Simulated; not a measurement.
# Cl8Ag2Pd2, a composed functional: a self-consistent calculation at fixed positions

Program: an electronic-structure code (development build), plane waves with its own PAW datasets. The cell is a known structure type with other elements put in, then strained and with its atoms displaced. It was generated, and needn't be a real material.

## Input

Lengths are in Å, energies in eV and positions fractional. Keys for the starting density, mixing and convergence are left out.

```yaml
crystal:
  lattice:
    - [-0.007664, 4.066056, 0.030247]
    - [3.038319, -1.998164, 5.441524]
    - [10.015958, 1.973452, -5.442173]
  atoms:
    - { symbol: Cl, position: [0.271184, 0.116182, 0.148498] }
    - { symbol: Cl, position: [0.780451, 0.34698, 0.335928] }
    - { symbol: Cl, position: [0.710932, 0.921153, 0.848595] }
    - { symbol: Cl, position: [0.137044, 0.641632, 0.649298] }
    - { symbol: Cl, position: [0.188658, 0.334139, 0.92021] }
    - { symbol: Cl, position: [0.27539, 0.147208, 0.586287] }
    - { symbol: Cl, position: [0.755415, 0.661679, 0.078249] }
    - { symbol: Cl, position: [0.690404, 0.844023, 0.396943] }
    - { symbol: Ag, position: [0.708782, 0.242759, 0.769108] }
    - { symbol: Ag, position: [0.246669, 0.743792, 0.263498] }
    - { symbol: Pd, position: [0.018219, 0.999742, 0.002027] }
    - { symbol: Pd, position: [0.453538, 0.495976, 0.498478] }
kpoints:
  mp_grid: { grid: [5, 3, 2], shift: [0.5, 0.5, 0.0] }
magnetization:
  spin_polarized: false
scf:
  occupations: { method: fermi_dirac, width: 0.0124 }
  lower_state_search: "off"
hamiltonian:
  pseudopotentials: { kind: paw }
  xc: { exchange: r2scan, correlation: pbesol }
basis:
  ecutwfc: 500
```

## Result

- Free energy: -37910.6334 eV per cell, -3159.2195 eV per atom (its zero depends on the PAW datasets)
- Energy extrapolated to zero smearing: -37910.6286 eV per cell
- Valence electrons: 130
- k-points at the start of the run: 16
- Spin: not polarised

Electrons near each atom are the smooth valence density's integral over a sphere (radii in Å: Cl 1.28, Ag 1.40, Pd 1.40). The spheres may overlap, only waves up to 11 Å⁻¹ are summed, and the values aren't ionic charges.

| Atom | Electrons |
|---|---|
| Cl 1 | 6.33 |
| Cl 2 | 6.15 |
| Cl 3 | 6.30 |
| Cl 4 | 6.17 |
| Cl 5 | 6.24 |
| Cl 6 | 6.15 |
| Cl 7 | 6.20 |
| Cl 8 | 6.19 |
| Ag 9 | 17.85 |
| Ag 10 | 17.79 |
| Pd 11 | 17.54 |
| Pd 12 | 17.05 |

Long-wave Fourier components of the smooth valence density, as its integral over the cell times exp(-iG·r), in electrons:

| h k l | d, Å | Re | Im |
|---|---|---|---|
| 0 0 1 | 11.409 | 1.78 | -1.26 |
| 0 1 0 | 6.243 | 3.38 | -1.68 |
| 0 0 2 | 5.704 | 1.26 | 6.65 |
| 0 1 1 | 5.497 | 59.4 | -1.92 |
| 0 1 -1 | 5.456 | -0.15 | -5.56 |
| 0 1 2 | 4.230 | 1.69 | 0.23 |
| 0 1 -2 | 4.193 | -3.50 | -0.88 |
| 1 0 0 | 3.829 | -1.30 | -4.88 |
| 1 0 1 | 3.819 | 6.16 | 4.20 |
| 1 -1 0 | 3.807 | 4.83 | -0.59 |
| 0 0 3 | 3.803 | 1.43 | 0.90 |
| 1 -1 1 | 3.792 | 4.10 | -4.88 |
| 1 0 -1 | 3.466 | 44.0 | 6.81 |
| 1 -1 -1 | 3.455 | 10.5 | -1.91 |

This state isn't known to be the ground state.
